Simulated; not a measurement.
# In10B4, PBE: a self-consistent calculation at fixed positions

Program: an electronic-structure code (development build), plane waves with its own PAW datasets. The cell is a known structure type with other elements put in, then strained and with its atoms displaced. It was generated, and needn't be a real material.

## Input

Lengths are in Å, energies in eV and positions fractional. Keys for the starting density, mixing and convergence are left out.

```yaml
crystal:
  lattice:
    - [-0.003802, 5.92167, -0.022242]
    - [7.628941, -2.965742, 0.002586]
    - [0.808792, 0.023881, -6.47187]
  atoms:
    - { symbol: In, position: [0.795547, 0.434898, 0.703328] }
    - { symbol: In, position: [0.32864, 0.563255, 0.815878] }
    - { symbol: In, position: [0.208396, 0.54918, 0.297878] }
    - { symbol: In, position: [0.661572, 0.419754, 0.170713] }
    - { symbol: In, position: [0.165362, 0.190558, 0.58924] }
    - { symbol: In, position: [0.977288, 0.823076, 0.935122] }
    - { symbol: In, position: [0.767039, 0.789877, 0.392597] }
    - { symbol: In, position: [0.026578, 0.221022, 0.099754] }
    - { symbol: B, position: [0.422271, 0.191229, 0.911437] }
    - { symbol: B, position: [0.253533, 0.771581, 0.586425] }
    - { symbol: B, position: [0.547091, 0.771899, 0.091909] }
    - { symbol: B, position: [0.76958, 0.19092, 0.433804] }
    - { symbol: In, position: [0.644616, 0.023059, 0.742665] }
    - { symbol: In, position: [0.429686, 0.997741, 0.21881] }
kpoints:
  mp_grid: { grid: [3, 3, 3], shift: [0.0, 0.5, 0.5] }
magnetization:
  spin_polarized: false
scf:
  occupations: { method: fermi_dirac }
  lower_state_search: "off"
hamiltonian:
  pseudopotentials: { kind: paw }
  xc: pbe
basis:
  ecutwfc: 420
```

## Result

- Free energy: -56591.4330 eV per cell, -4042.2452 eV per atom (its zero depends on the PAW datasets)
- Energy extrapolated to zero smearing: -56591.3210 eV per cell
- Valence electrons: 142
- k-points at the start of the run: 14
- Spin: not polarised

Electrons near each atom are the smooth valence density's integral over a sphere (radii in Å: In 1.40, B 1.15). The spheres may overlap, only waves up to 11 Å⁻¹ are summed, and the values aren't ionic charges.

| Atom | Electrons |
|---|---|
| In 1 | 11.40 |
| In 2 | 11.49 |
| In 3 | 11.47 |
| In 4 | 11.42 |
| In 5 | 11.40 |
| In 6 | 11.37 |
| In 7 | 11.41 |
| In 8 | 11.44 |
| B 9 | 2.39 |
| B 10 | 2.28 |
| B 11 | 2.50 |
| B 12 | 2.46 |
| In 13 | 11.53 |
| In 14 | 11.49 |

Long-wave Fourier components of the smooth valence density, as its integral over the cell times exp(-iG·r), in electrons:

| h k l | d, Å | Re | Im |
|---|---|---|---|
| 0 1 0 | 7.567 | -2.52 | -4.00 |
| 0 0 1 | 6.471 | 5.94 | -2.31 |
| 1 -1 0 | 5.519 | -1.48 | 9.06 |
| 1 0 0 | 5.510 | 2.37 | 4.20 |
| 0 1 1 | 5.253 | 2.16 | 1.18 |
| 0 1 -1 | 4.639 | -2.99 | -0.54 |
| 1 0 1 | 4.309 | -1.86 | 1.78 |
| 1 -1 -1 | 4.281 | 0.34 | -5.19 |
| 1 -1 1 | 4.121 | -3.19 | -4.86 |
| 1 0 -1 | 4.090 | 3.68 | -4.67 |
| 1 -2 0 | 3.844 | 1.02 | -3.36 |
| 1 1 0 | 3.836 | -5.80 | 0.50 |
| 0 2 0 | 3.784 | 7.59 | 0.91 |
| 0 2 1 | 3.460 | 7.30 | 10.4 |

This state isn't known to be the ground state.
